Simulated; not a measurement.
# DyGd, PBE: a self-consistent calculation at fixed positions

Program: an electronic-structure code (development build), plane waves with its own PAW datasets. The cell is a known structure type with other elements put in, at an estimated volume. It was generated, and needn't be a real material.

## Input

Lengths are in Å, energies in eV and positions fractional. Keys for the starting density, mixing and convergence are left out.

```yaml
crystal:
  lattice:
    - [3.893593, 0.0, 0.0]
    - [0.0, 3.893593, 0.0]
    - [0.0, 0.0, 3.893593]
  atoms:
    - { symbol: Dy, position: [0.5, 0.5, 0.5] }
    - { symbol: Gd, position: [0.0, 0.0, 0.0] }
kpoints:
  mp_grid: { grid: [5, 5, 5], shift: [0.0, 0.0, 0.0] }
magnetization:
  spin_polarized: false
scf:
  occupations: { method: fermi_dirac }
  lower_state_search: "off"
hamiltonian:
  pseudopotentials: { kind: paw }
  xc: pbe
basis:
  ecutwfc: 420
```

## Result

- Free energy: -19927.1450 eV per cell, -9963.5725 eV per atom (its zero depends on the PAW datasets)
- Energy extrapolated to zero smearing: -19926.4109 eV per cell
- Valence electrons: 38
- k-points at the start of the run: 10
- Spin: not polarised

Electrons near each atom are the smooth valence density's integral over a sphere (radii in Å: Dy 1.40, Gd 1.40). The spheres may overlap, only waves up to 11 Å⁻¹ are summed, and the values aren't ionic charges.

| Atom | Electrons |
|---|---|
| Dy 1 | 17.98 |
| Gd 2 | 15.92 |

Long-wave Fourier components of the smooth valence density, as its integral over the cell times exp(-iG·r), in electrons:

| h k l | d, Å | Re | Im |
|---|---|---|---|
| 0 0 1 | 3.894 | -2.13 | 0.00 |
| 0 1 0 | 3.894 | -2.13 | 0.00 |
| 1 0 0 | 3.894 | -2.13 | 0.00 |
| 0 1 1 | 2.753 | 21.6 | 0.00 |
| 0 1 -1 | 2.753 | 21.6 | 0.00 |
| 1 0 1 | 2.753 | 21.6 | 0.00 |
| 1 0 -1 | 2.753 | 21.6 | 0.00 |
| 1 1 0 | 2.753 | 21.6 | 0.00 |
| 1 -1 0 | 2.753 | 21.6 | 0.00 |
| 1 1 1 | 2.248 | -2.10 | 0.00 |
| 1 1 -1 | 2.248 | -2.10 | 0.00 |
| 1 -1 1 | 2.248 | -2.10 | 0.00 |
| 1 -1 -1 | 2.248 | -2.10 | 0.00 |
| 0 0 2 | 1.947 | 14.9 | 0.00 |

This state isn't known to be the ground state.
